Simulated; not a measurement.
# K3F6V, a composed functional: a self-consistent calculation at fixed positions

Program: an electronic-structure code (development build), plane waves with its own PAW datasets. The cell is a known structure type with other elements put in, then strained and with its atoms displaced. It was generated, and needn't be a real material.

## Input

Lengths are in Å, energies in eV and positions fractional. Keys for the starting density, mixing and convergence are left out.

```yaml
crystal:
  lattice:
    - [0.027812, 4.485421, 4.337715]
    - [4.377568, 0.089083, 4.276444]
    - [4.457202, 4.503784, 0.009449]
  atoms:
    - { symbol: K, position: [0.233487, 0.248194, 0.268904] }
    - { symbol: K, position: [0.761309, 0.747594, 0.737412] }
    - { symbol: K, position: [0.497363, 0.500536, 0.500783] }
    - { symbol: F, position: [0.816622, 0.194908, 0.209259] }
    - { symbol: F, position: [0.230262, 0.775502, 0.21183] }
    - { symbol: F, position: [0.227762, 0.803437, 0.768827] }
    - { symbol: F, position: [0.770186, 0.239561, 0.772365] }
    - { symbol: F, position: [0.222041, 0.214994, 0.784098] }
    - { symbol: F, position: [0.77547, 0.803175, 0.229072] }
    - { symbol: V, position: [0.014206, 0.992091, 0.99291] }
kpoints:
  mp_grid: { grid: [4, 4, 4], shift: [0.0, 0.5, 0.0] }
magnetization:
  spin_polarized: false
scf:
  occupations: { method: gaussian, width: 0.0494 }
  lower_state_search: "off"
hamiltonian:
  pseudopotentials: { kind: paw }
  xc: { exchange: r2scan, correlation: pbe }
basis:
  ecutwfc: 500
```

## Result

- Free energy: -12415.1546 eV per cell, -1241.5155 eV per atom (its zero depends on the PAW datasets)
- Energy extrapolated to zero smearing: -12415.1351 eV per cell
- Valence electrons: 82
- k-points at the start of the run: 32
- Spin: not polarised

Electrons near each atom are the smooth valence density's integral over a sphere (radii in Å: K 1.40, F 0.96, V 1.40). The spheres may overlap, only waves up to 11 Å⁻¹ are summed, and the values aren't ionic charges.

| Atom | Electrons |
|---|---|
| K 1 | 7.79 |
| K 2 | 7.79 |
| K 3 | 7.95 |
| F 4 | 6.80 |
| F 5 | 6.77 |
| F 6 | 6.80 |
| F 7 | 6.75 |
| F 8 | 6.80 |
| F 9 | 6.79 |
| V 10 | 13.57 |

Long-wave Fourier components of the smooth valence density, as its integral over the cell times exp(-iG·r), in electrons:

| h k l | d, Å | Re | Im |
|---|---|---|---|
| 1 1 1 | 5.109 | 13.2 | -0.54 |
| 0 0 1 | 5.095 | 9.36 | 0.73 |
| 1 0 0 | 5.069 | 12.2 | -1.49 |
| 0 1 0 | 4.974 | 12.9 | 0.24 |
| 1 0 1 | 4.449 | 16.9 | -2.26 |
| 0 1 1 | 4.402 | 18.2 | -1.08 |
| 1 1 0 | 4.302 | 17.5 | -2.46 |
| 1 1 2 | 3.168 | 14.7 | -1.74 |
| 2 1 1 | 3.118 | 14.2 | -1.76 |
| 1 0 -1 | 3.096 | 14.6 | 0.34 |
| 1 -1 0 | 3.092 | 14.9 | 0.54 |
| 0 1 -1 | 3.067 | 14.0 | 0.88 |
| 1 2 1 | 3.058 | 16.1 | 2.19 |
| 2 1 2 | 2.699 | 1.93 | -1.23 |

This state isn't known to be the ground state.
